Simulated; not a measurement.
# Pt4Sb8, a composed functional: a self-consistent calculation at fixed positions

Program: an electronic-structure code (development build), plane waves with its own PAW datasets. The cell is strained, with displaced atoms. It was generated, and needn't be a real material.

## Input

Lengths are in Å, energies in eV and positions fractional. Keys for the starting density, mixing and convergence are left out.

```yaml
crystal:
  lattice:
    - [6.29405, 0.016972, -0.023044]
    - [0.016972, 6.295372, -0.007981]
    - [-0.023044, -0.007981, 6.279438]
  atoms:
    - { symbol: Pt, position: [0.00863, 0.996879, 0.990489] }
    - { symbol: Pt, position: [0.505487, 0.986824, 0.501956] }
    - { symbol: Pt, position: [0.500323, 0.503784, 0.002682] }
    - { symbol: Pt, position: [0.996259, 0.492553, 0.517573] }
    - { symbol: Sb, position: [0.373857, 0.361795, 0.374349] }
    - { symbol: Sb, position: [0.12717, 0.61363, 0.857516] }
    - { symbol: Sb, position: [0.880789, 0.128015, 0.618089] }
    - { symbol: Sb, position: [0.624788, 0.882779, 0.128708] }
    - { symbol: Sb, position: [0.640666, 0.637343, 0.614878] }
    - { symbol: Sb, position: [0.873621, 0.379454, 0.091855] }
    - { symbol: Sb, position: [0.115469, 0.871696, 0.369518] }
    - { symbol: Sb, position: [0.372926, 0.114175, 0.863929] }
kpoints:
  mp_grid: { grid: [3, 3, 3], shift: [0.0, 0.5, 0.5] }
magnetization:
  spin_polarized: false
scf:
  occupations: { method: methfessel_paxton, width: 0.0318 }
  lower_state_search: "off"
hamiltonian:
  pseudopotentials: { kind: paw }
  xc: { exchange: b88, correlation: lyp }
basis:
  ecutwfc: 420
```

## Result

- Free energy: -102206.4188 eV per cell, -8517.2016 eV per atom (its zero depends on the PAW datasets)
- Energy extrapolated to zero smearing: -102206.4188 eV per cell
- Valence electrons: 192
- k-points at the start of the run: 14
- Spin: not polarised

Electrons near each atom are the smooth valence density's integral over a sphere (radii in Å: Pt 1.40, Sb 1.40). The spheres may overlap, only waves up to 11 Å⁻¹ are summed, and the values aren't ionic charges.

| Atom | Electrons |
|---|---|
| Pt 1 | 17.36 |
| Pt 2 | 17.46 |
| Pt 3 | 17.30 |
| Pt 4 | 17.48 |
| Sb 5 | 13.30 |
| Sb 6 | 13.51 |
| Sb 7 | 13.44 |
| Sb 8 | 13.38 |
| Sb 9 | 13.43 |
| Sb 10 | 13.38 |
| Sb 11 | 13.35 |
| Sb 12 | 13.40 |

Long-wave Fourier components of the smooth valence density, as its integral over the cell times exp(-iG·r), in electrons:

| h k l | d, Å | Re | Im |
|---|---|---|---|
| 0 1 0 | 6.295 | 1.25 | 1.00 |
| 1 0 0 | 6.294 | 1.73 | 0.92 |
| 0 0 1 | 6.279 | -0.73 | 4.71 |
| 1 1 0 | 4.463 | -3.84 | -2.53 |
| 1 0 -1 | 4.462 | -0.43 | -5.58 |
| 0 1 -1 | 4.451 | -2.18 | 0.88 |
| 0 1 1 | 4.440 | -0.60 | -3.56 |
| 1 -1 0 | 4.439 | -0.47 | 0.71 |
| 1 0 1 | 4.429 | 0.44 | 3.34 |
| 1 1 -1 | 3.650 | 21.3 | 1.34 |
| 1 -1 -1 | 3.631 | 20.0 | 2.38 |
| 1 1 1 | 3.626 | 26.0 | -4.16 |
| 1 -1 1 | 3.619 | 18.9 | -5.79 |
| 0 2 0 | 3.148 | 45.7 | 2.97 |

This state isn't known to be the ground state.
